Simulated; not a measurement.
# CdCrF6Hg, PBE: a self-consistent calculation at fixed positions

Program: an electronic-structure code (development build), plane waves with its own PAW datasets. The cell is a crystal's, with a point defect. It was generated, and needn't be a real material.

## Input

Lengths are in Å, energies in eV and positions fractional. Keys for the starting density, mixing and convergence are left out.

```yaml
crystal:
  lattice:
    - [2.894351, 4.850693, -0.025629]
    - [-2.879976, 4.842394, 0.098097]
    - [-0.117725, -3.192839, 5.107836]
  atoms:
    - { symbol: Cd, position: [0.473629, 0.517818, 0.499173] }
    - { symbol: Cr, position: [0.019943, 0.992712, 0.991624] }
    - { symbol: F, position: [0.233997, 0.644866, 0.793246] }
    - { symbol: F, position: [0.934126, 0.250129, 0.783488] }
    - { symbol: F, position: [0.645048, 0.91671, 0.77222] }
    - { symbol: F, position: [0.787716, 0.381947, 0.266055] }
    - { symbol: F, position: [0.09788, 0.754856, 0.228764] }
    - { symbol: F, position: [0.348904, 0.086442, 0.224787] }
    - { symbol: Hg, position: [0.775402, 0.757146, 0.408485] }
kpoints:
  mp_grid: { grid: [4, 4, 4], shift: [0.5, 0.0, 0.0] }
magnetization:
  spin_polarized: false
scf:
  occupations: { method: fermi_dirac }
  lower_state_search: "off"
hamiltonian:
  pseudopotentials: { kind: paw }
  xc: pbe
total_charge: 1
basis:
  ecutwfc: 420
```

## Result

- Free energy: -30299.4193 eV per cell, -3366.6021 eV per atom (its zero depends on the PAW datasets)
- Energy extrapolated to zero smearing: -30299.2129 eV per cell
- Valence electrons: 95
- k-points at the start of the run: 32
- Spin: not polarised

Electrons near each atom are the smooth valence density's integral over a sphere (radii in Å: Cd 1.40, Cr 1.40, F 0.96, Hg 1.40). The spheres may overlap, only waves up to 11 Å⁻¹ are summed, and the values aren't ionic charges.

| Atom | Electrons |
|---|---|
| Cd 1 | 18.33 |
| Cr 2 | 13.31 |
| F 3 | 6.62 |
| F 4 | 6.58 |
| F 5 | 6.62 |
| F 6 | 6.72 |
| F 7 | 6.63 |
| F 8 | 6.66 |
| Hg 9 | 18.57 |

Long-wave Fourier components of the smooth valence density, as its integral over the cell times exp(-iG·r), in electrons:

| h k l | d, Å | Re | Im |
|---|---|---|---|
| 0 0 1 | 5.128 | -13.9 | -8.58 |
| 0 1 0 | 4.776 | -1.82 | 19.1 |
| 1 0 0 | 4.685 | 3.12 | 10.2 |
| 1 1 -1 | 4.602 | 10.1 | -12.2 |
| 1 0 -1 | 4.229 | 20.7 | -12.6 |
| 1 1 0 | 4.128 | 13.7 | 1.08 |
| 0 1 -1 | 4.080 | 21.2 | -13.8 |
| 0 1 1 | 3.106 | 27.7 | -9.82 |
| 1 0 1 | 2.998 | 24.5 | -12.2 |
| 1 1 -2 | 2.991 | 17.1 | 10.0 |
| 1 -1 0 | 2.885 | 18.3 | 0.86 |
| 2 1 -1 | 2.823 | 13.2 | 8.06 |
| 1 2 -1 | 2.815 | 18.7 | 7.19 |
| 1 0 -2 | 2.651 | 5.15 | -1.81 |

This state isn't known to be the ground state.
